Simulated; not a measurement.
# Nb2C2, PBE with spin-orbit coupling: a self-consistent calculation at fixed positions

Program: an electronic-structure code (development build), plane waves with its own PAW datasets. The cell is strained, with displaced atoms. It was generated, and needn't be a real material.

## Input

Lengths are in Å, energies in eV and positions fractional. Keys for the starting density, mixing and convergence are left out.

```yaml
crystal:
  lattice:
    - [-2.222723, 4.389938, 2.144208]
    - [2.276298, -0.019227, 2.236236]
    - [2.266394, 2.221466, -0.009323]
  atoms:
    - { symbol: Nb, position: [0.007934, 0.013856, 0.014157], spin: 1, spin_axis: [0.71415, 0.69999, -0.00294] }
    - { symbol: Nb, position: [0.537855, 0.508001, 0.956555], spin: 1, spin_axis: [0.71415, 0.69999, -0.00294] }
    - { symbol: C, position: [0.233256, 0.762343, 0.515686] }
    - { symbol: C, position: [0.728171, 0.279542, 0.524156] }
kpoints:
  mp_grid: { grid: [4, 7, 7], shift: [0.5, 0.5, 0.5] }
magnetization:
  noncollinear: true
  spin_orbit: true
scf:
  occupations: { method: fermi_dirac, width: 0.0246 }
hamiltonian:
  pseudopotentials: { kind: paw_fr }
  xc: pbe
basis:
  ecutwfc: 420
```

## Result

- Free energy: -9609.7486 eV per cell, -2402.4372 eV per atom (its zero depends on the PAW datasets)
- Energy extrapolated to zero smearing: -9609.7467 eV per cell
- Valence electrons: 34
- k-points at the start of the run: 196
- Spin: spinor wavefunctions, with every site's spin moment under 0.01 μB

Electrons near each atom are the smooth valence density's integral over a sphere (radii in Å: Nb 1.40, C 1.06). The spheres may overlap, only waves up to 11 Å⁻¹ are summed, and the values aren't ionic charges.

| Atom | Electrons |
|---|---|
| Nb 1 | 11.77 |
| Nb 2 | 11.93 |
| C 3 | 3.95 |
| C 4 | 4.19 |

Long-wave Fourier components of the smooth valence density, as its integral over the cell times exp(-iG·r), in electrons:

| h k l | d, Å | Re | Im |
|---|---|---|---|
| 1 0 0 | 5.064 | 0.17 | 1.87 |
| 0 1 1 | 2.725 | 0.41 | -2.52 |
| 0 1 0 | 2.707 | -0.27 | -0.21 |
| 1 0 1 | 2.694 | -0.12 | -1.07 |
| 1 -1 0 | 2.603 | 7.37 | -1.92 |
| 0 0 1 | 2.588 | 7.05 | 1.56 |
| 1 1 1 | 2.573 | 7.11 | -0.79 |
| 2 0 0 | 2.532 | 6.52 | -4.06 |
| 1 -1 -1 | 2.258 | 11.6 | -0.26 |
| 1 1 0 | 2.217 | 11.8 | -1.90 |
| 2 0 1 | 2.212 | 11.8 | -1.35 |
| 2 -1 0 | 2.056 | 0.59 | 1.65 |
| 1 0 -1 | 2.046 | 0.62 | 2.06 |
| 2 1 1 | 2.018 | -0.17 | -0.10 |

This state isn't known to be the ground state.
